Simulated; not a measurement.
# Cu2P4Ho2, a composed functional: a self-consistent calculation at fixed positions

Program: an electronic-structure code (development build), plane waves with its own PAW datasets. The cell matches entry 1531904 of the Crystallography Open Database, at 1.019 times its volume per atom.

## Input

Lengths are in Å, energies in eV and positions fractional. Keys for the starting density, mixing and convergence are left out.

```yaml
crystal:
  lattice:
    - [2.653299, 2.669401, 0.0]
    - [2.653299, -2.669401, 0.0]
    - [0.0, 0.0, -9.706454]
  atoms:
    - { symbol: Cu, position: [0.25, 0.25, 0.5] }
    - { symbol: Cu, position: [0.75, 0.75, 0.5] }
    - { symbol: P, position: [0.25, 0.25, 0.0] }
    - { symbol: P, position: [0.75, 0.75, 0.0] }
    - { symbol: Ho, position: [0.25, 0.75, 0.765] }
    - { symbol: Ho, position: [0.75, 0.25, 0.235] }
    - { symbol: P, position: [0.25, 0.75, 0.3403] }
    - { symbol: P, position: [0.75, 0.25, 0.6597] }
kpoints:
  mp_grid: { grid: [5, 5, 2], shift: [0.5, 0.5, 0.5] }
magnetization:
  spin_polarized: false
scf:
  occupations: { method: fermi_dirac }
  lower_state_search: "off"
hamiltonian:
  pseudopotentials: { kind: paw }
  xc: { exchange: pbe, correlation: pbe }
basis:
  ecutwfc: 420
```

## Result

- Free energy: -38913.4485 eV per cell, -4864.1811 eV per atom (its zero depends on the PAW datasets)
- Energy extrapolated to zero smearing: -38912.8081 eV per cell
- Valence electrons: 100
- k-points at the start of the run: 9
- Spin: not polarised

Electrons near each atom are the smooth valence density's integral over a sphere (radii in Å: Cu 1.40, P 1.39, Ho 1.40). The spheres may overlap, only waves up to 11 Å⁻¹ are summed, and the values aren't ionic charges.

| Atom | Electrons |
|---|---|
| Cu 1 | 18.82 |
| Cu 2 | 18.82 |
| P 3 | 4.41 |
| P 4 | 4.41 |
| Ho 5 | 19.07 |
| Ho 6 | 19.07 |
| P 7 | 4.68 |
| P 8 | 4.68 |

Long-wave Fourier components of the smooth valence density, as its integral over the cell times exp(-iG·r), in electrons:

| h k l | d, Å | Re | Im |
|---|---|---|---|
| 0 0 1 | 9.707 | -28.9 | 0.00 |
| 0 0 2 | 4.853 | 3.78 | 0.00 |
| 0 1 1 | 3.509 | -25.7 | 0.00 |
| 0 1 -1 | 3.509 | 25.7 | 0.00 |
| 1 0 1 | 3.509 | 25.7 | 0.00 |
| 1 0 -1 | 3.509 | -25.7 | 0.00 |
| 0 0 3 | 3.236 | -29.9 | 0.00 |
| 0 1 2 | 2.974 | -8.22 | 0.00 |
| 0 1 -2 | 2.974 | 8.22 | 0.00 |
| 1 0 2 | 2.974 | 8.22 | 0.00 |
| 1 0 -2 | 2.974 | -8.22 | 0.00 |
| 1 -1 0 | 2.669 | 2.63 | 0.00 |
| 1 1 0 | 2.653 | -2.68 | 0.00 |
| 1 -1 1 | 2.574 | -25.6 | 0.00 |

This state isn't known to be the ground state.
